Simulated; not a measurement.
# V2Cl2O2, r2SCAN0: a self-consistent calculation at fixed positions

Program: an electronic-structure code (development build), plane waves with its own PAW datasets. The cell matches entry 2106692 of the Crystallography Open Database, at 1.028 times its volume per atom.

## Input

Lengths are in Å, energies in eV and positions fractional. Keys for the starting density, mixing and convergence are left out.

```yaml
crystal:
  lattice:
    - [3.815083, 0.0, 0.0]
    - [0.0, 3.330628, 0.0]
    - [0.0, 0.0, 7.983414]
  atoms:
    - { symbol: V, position: [0.0, 0.5, 0.1148], spin: 2.0 }
    - { symbol: V, position: [0.5, 0.0, 0.8852], spin: 2.0 }
    - { symbol: Cl, position: [0.0, 0.0, 0.3279] }
    - { symbol: Cl, position: [0.5, 0.5, 0.6721] }
    - { symbol: O, position: [0.0, 0.0, 0.9542] }
    - { symbol: O, position: [0.5, 0.5, 0.0458] }
kpoints:
  mp_grid: { grid: [3, 3, 1], shift: [0, 0, 0] }
magnetization:
  spin_polarized: true
scf:
  occupations: { method: fermi_dirac, width: 0.0234 }
hamiltonian:
  pseudopotentials: { kind: paw }
  xc: r2scan0
basis:
  ecutwfc: 500
```

## Result

The hybrid ran on the mesh above. Its free energy and density were then corrected to a 5×5×3 mesh, by adding the change that an r2SCAN run showed between the two meshes.

- Free energy: -9143.1534 eV per cell, -1523.8589 eV per atom (its zero depends on the PAW datasets)
- Valence electrons: 52
- k-points at the start of the run: 4
- Spin: collinear
- Total spin moment of the cell: about 4.0 μB

Electrons near each atom are the smooth valence density's integral over a sphere (radii in Å: V 1.40, Cl 1.28, O 0.95). The spheres may overlap, only waves up to 11 Å⁻¹ are summed, and the values aren't ionic charges. The spin moments are the program's own, from other spheres that don't overlap.

| Atom | Electrons | Spin moment, μB |
|---|---|---|
| V 1 | 12.38 | 1.57 |
| V 2 | 12.38 | 1.57 |
| Cl 3 | 6.30 | 0.00 |
| Cl 4 | 6.30 | 0.00 |
| O 5 | 5.83 | 0.02 |
| O 6 | 5.83 | 0.02 |

Long-wave Fourier components of the smooth valence density, as its integral over the cell times exp(-iG·r), in electrons:

| h k l | d, Å | Re | Im |
|---|---|---|---|
| 0 0 1 | 7.983 | 23.0 | 0.00 |
| 0 0 2 | 3.992 | 5.83 | 0.00 |
| 1 0 1 | 3.442 | 0.00 | -16.4 |
| 1 0 -1 | 3.442 | 0.00 | 16.4 |
| 0 1 1 | 3.074 | 0.00 | 7.02 |
| 0 1 -1 | 3.074 | 0.00 | -7.02 |
| 1 0 2 | 2.758 | 0.00 | -5.69 |
| 1 0 -2 | 2.758 | 0.00 | 5.69 |
| 0 0 3 | 2.661 | 2.77 | 0.00 |
| 0 1 2 | 2.557 | 0.00 | 23.1 |
| 0 1 -2 | 2.557 | 0.00 | -23.1 |
| 1 1 0 | 2.509 | -1.21 | 0.00 |
| 1 -1 0 | 2.509 | -1.21 | 0.00 |
| 1 1 1 | 2.394 | -5.16 | 0.00 |

This state isn't known to be the ground state. A hybrid can settle in a wrong state on a partly filled d or f shell, so these values are doubtful.
